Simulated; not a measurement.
# Al2HgS4, HSE06: a self-consistent calculation at fixed positions

Program: an electronic-structure code (development build), plane waves with its own PAW datasets. The cell matches entry 1537365 of the Crystallography Open Database, at 1.022 times its volume per atom.

## Input

Lengths are in Å, energies in eV and positions fractional. Keys for the starting density, mixing and convergence are left out.

```yaml
crystal:
  lattice:
    - [0.0, 5.527885, 0.0]
    - [5.527885, 0.0, 0.0]
    - [2.763942, 2.763942, -5.167283]
  atoms:
    - { symbol: Al, position: [0.5, 0.5, 0.0] }
    - { symbol: Hg, position: [0.0, 0.0, 0.0] }
    - { symbol: Al, position: [0.75, 0.25, 0.5] }
    - { symbol: S, position: [0.397, 0.417, 0.726] }
    - { symbol: S, position: [0.583, 0.123, 0.274] }
    - { symbol: S, position: [0.877, 0.857, 0.726] }
    - { symbol: S, position: [0.143, 0.603, 0.274] }
kpoints:
  mp_grid: { grid: [2, 2, 2], shift: [0, 0, 0] }
magnetization:
  spin_polarized: false
scf:
  occupations: { method: fermi_dirac }
hamiltonian:
  pseudopotentials: { kind: paw }
  xc: hse06
basis:
  ecutwfc: 420
```

## Result

The hybrid ran on the mesh above. Its free energy and density were then corrected to a 4×4×4 mesh, by adding the change that a PBE run showed between the two meshes.

- Free energy: -18508.9914 eV per cell, -2644.1416 eV per atom (its zero depends on the PAW datasets)
- Valence electrons: 50
- k-points at the start of the run: 4
- Spin: not polarised

Electrons near each atom are the smooth valence density's integral over a sphere (radii in Å: Al 1.40, Hg 1.40, S 1.32). The spheres may overlap, only waves up to 11 Å⁻¹ are summed, and the values aren't ionic charges.

| Atom | Electrons |
|---|---|
| Al 1 | 2.38 |
| Hg 2 | 18.61 |
| Al 3 | 2.18 |
| S 4 | 5.41 |
| S 5 | 5.41 |
| S 6 | 5.41 |
| S 7 | 5.41 |

Long-wave Fourier components of the smooth valence density, as its integral over the cell times exp(-iG·r), in electrons:

| h k l | d, Å | Re | Im |
|---|---|---|---|
| 0 0 1 | 5.167 | 14.0 | 0.00 |
| 0 1 0 | 4.874 | 13.5 | -0.58 |
| 0 1 1 | 4.874 | 13.5 | 0.58 |
| 1 0 0 | 4.874 | 13.5 | 0.58 |
| 1 0 1 | 4.874 | 13.5 | -0.58 |
| 1 -1 0 | 3.909 | 15.0 | 0.00 |
| 1 1 1 | 3.909 | 15.0 | 0.00 |
| 1 1 0 | 3.117 | 13.9 | 11.0 |
| 1 1 2 | 3.117 | 13.9 | -11.0 |
| 1 -1 1 | 3.117 | 13.9 | 11.0 |
| 1 -1 -1 | 3.117 | 13.9 | -11.0 |
| 0 1 2 | 2.924 | 13.0 | -0.58 |
| 0 1 -1 | 2.924 | 13.0 | 0.58 |
| 1 0 2 | 2.924 | 13.0 | 0.58 |

This state isn't known to be the ground state.
